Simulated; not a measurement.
# Sc2Ge2Au2, HSE06: a self-consistent calculation at fixed positions

Program: an electronic-structure code (development build), plane waves with its own PAW datasets. The cell is strained, with displaced atoms. It was generated, and needn't be a real material.

## Input

Lengths are in Å, energies in eV and positions fractional. Keys for the starting density, mixing and convergence are left out.

```yaml
crystal:
  lattice:
    - [2.14096, 3.694563, -0.046695]
    - [-2.240632, 3.752108, -0.105351]
    - [0.093206, -0.13949, 6.893964]
  atoms:
    - { symbol: Sc, position: [0.9312, 0.036504, 0.986791] }
    - { symbol: Sc, position: [0.00604, 0.01152, 0.504162] }
    - { symbol: Ge, position: [0.360664, 0.341964, 0.288964] }
    - { symbol: Ge, position: [0.640404, 0.677392, 0.803866] }
    - { symbol: Au, position: [0.346366, 0.314395, 0.695998] }
    - { symbol: Au, position: [0.680193, 0.661737, 0.222107] }
kpoints:
  mp_grid: { grid: [3, 3, 2], shift: [0, 0, 0] }
magnetization:
  spin_polarized: false
scf:
  occupations: { method: fermi_dirac }
hamiltonian:
  pseudopotentials: { kind: paw }
  xc: hse06
basis:
  ecutwfc: 420
```

## Result

The hybrid ran on the mesh above. Its free energy and density were then corrected to a 5×5×3 mesh, by adding the change that a PBE run showed between the two meshes.

- Free energy: -39172.3269 eV per cell, -6528.7211 eV per atom (its zero depends on the PAW datasets)
- Valence electrons: 88
- k-points at the start of the run: 10
- Spin: not polarised

Electrons near each atom are the smooth valence density's integral over a sphere (radii in Å: Sc 1.40, Ge 1.40, Au 1.40). The spheres may overlap, only waves up to 11 Å⁻¹ are summed, and the values aren't ionic charges.

| Atom | Electrons |
|---|---|
| Sc 1 | 9.43 |
| Sc 2 | 9.46 |
| Ge 3 | 13.18 |
| Ge 4 | 13.15 |
| Au 5 | 18.13 |
| Au 6 | 18.11 |

Long-wave Fourier components of the smooth valence density, as the integral over the cell of the density times exp(-iG·r), in electrons:

| h k l | d, Å | Re | Im |
|---|---|---|---|
| 0 0 1 | 6.888 | -1.61 | -0.01 |
| 0 1 0 | 3.817 | -8.94 | -2.56 |
| 1 0 0 | 3.732 | -13.5 | 4.06 |
| 1 1 0 | 3.720 | -8.02 | 1.30 |
| 0 0 2 | 3.444 | -25.9 | -0.43 |
| 0 1 -1 | 3.402 | -4.89 | 6.19 |
| 1 1 -1 | 3.329 | 2.74 | -8.94 |
| 1 0 1 | 3.284 | 6.12 | 12.5 |
| 0 1 1 | 3.279 | 4.94 | 13.6 |
| 1 0 -1 | 3.279 | -5.55 | 13.6 |
| 1 1 1 | 3.220 | -2.08 | -8.55 |
| 0 1 -2 | 2.614 | 30.5 | -2.30 |
| 1 1 -2 | 2.579 | 21.7 | -1.71 |
| 1 0 2 | 2.534 | 24.0 | -0.05 |

This state isn't known to be the ground state.
